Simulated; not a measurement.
# O4Ag2Bi2Ba2, PBE with spin-orbit coupling: a self-consistent calculation at fixed positions

Program: an electronic-structure code (development build), plane waves with its own PAW datasets. The cell is a known structure type with other elements put in, then strained and with its atoms displaced. It was generated, and needn't be a real material.

## Input

Lengths are in Å, energies in eV and positions fractional. Keys for the starting density, mixing and convergence are left out.

```yaml
crystal:
  lattice:
    - [5.782963, -0.026751, -0.000219]
    - [2.922486, -6.748521, 0.05844]
    - [0.000211, 0.048612, -5.420498]
  atoms:
    - { symbol: O, position: [0.255023, 0.022391, 0.008047] }
    - { symbol: O, position: [0.771915, 0.016762, 0.507544] }
    - { symbol: O, position: [0.754474, 0.999074, 0.000145] }
    - { symbol: O, position: [0.274286, 0.999283, 0.507123] }
    - { symbol: Ag, position: [0.765533, 0.499033, 0.766007] }
    - { symbol: Ag, position: [0.261853, 0.50382, 0.253653] }
    - { symbol: Bi, position: [0.076947, 0.862797, 0.742123] }
    - { symbol: Bi, position: [0.923688, 0.140979, 0.223481] }
    - { symbol: Ba, position: [0.35826, 0.22485, 0.732775] }
    - { symbol: Ba, position: [0.620627, 0.790751, 0.235022] }
kpoints:
  mp_grid: { grid: [4, 3, 4], shift: [0.0, 0.0, 0.0] }
magnetization:
  noncollinear: true
  spin_orbit: true
scf:
  occupations: { method: gaussian, width: 0.0227 }
hamiltonian:
  pseudopotentials: { kind: paw_fr }
  xc: pbe
basis:
  ecutwfc: 420
```

## Result

- Free energy: -54240.6018 eV per cell, -5424.0602 eV per atom (its zero depends on the PAW datasets)
- Energy extrapolated to zero smearing: -54240.6018 eV per cell
- Valence electrons: 112
- k-points at the start of the run: 26
- Spin: spinor wavefunctions, with every site's spin moment under 0.01 μB

Electrons near each atom are the smooth valence density's integral over a sphere (radii in Å: O 0.95, Ag 1.40, Bi 1.40, Ba 1.40). The spheres may overlap, only waves up to 11 Å⁻¹ are summed, and the values aren't ionic charges.

| Atom | Electrons |
|---|---|
| O 1 | 5.72 |
| O 2 | 5.71 |
| O 3 | 5.73 |
| O 4 | 5.70 |
| Ag 5 | 18.01 |
| Ag 6 | 18.00 |
| Bi 7 | 12.90 |
| Bi 8 | 13.00 |
| Ba 9 | 7.58 |
| Ba 10 | 7.53 |

Long-wave Fourier components of the smooth valence density, as its integral over the cell times exp(-iG·r), in electrons:

| h k l | d, Å | Re | Im |
|---|---|---|---|
| 0 1 0 | 6.734 | 7.64 | -1.40 |
| 0 0 1 | 5.420 | 2.54 | 0.29 |
| 1 1 0 | 5.332 | 9.75 | -0.58 |
| 1 0 0 | 5.296 | 11.8 | -0.71 |
| 0 1 -1 | 4.259 | 4.03 | -0.83 |
| 0 1 1 | 4.186 | -4.97 | -0.79 |
| 1 1 -1 | 3.814 | -16.6 | -0.36 |
| 1 0 1 | 3.801 | -11.8 | 6.56 |
| 1 1 1 | 3.788 | 15.9 | -5.49 |
| 1 0 -1 | 3.775 | 14.3 | 0.45 |
| 1 2 0 | 3.562 | 7.33 | -0.24 |
| 1 -1 0 | 3.530 | 8.23 | 0.75 |
| 0 2 0 | 3.367 | 35.5 | -1.92 |
| 1 2 -1 | 2.996 | 44.9 | -3.64 |

This state isn't known to be the ground state.
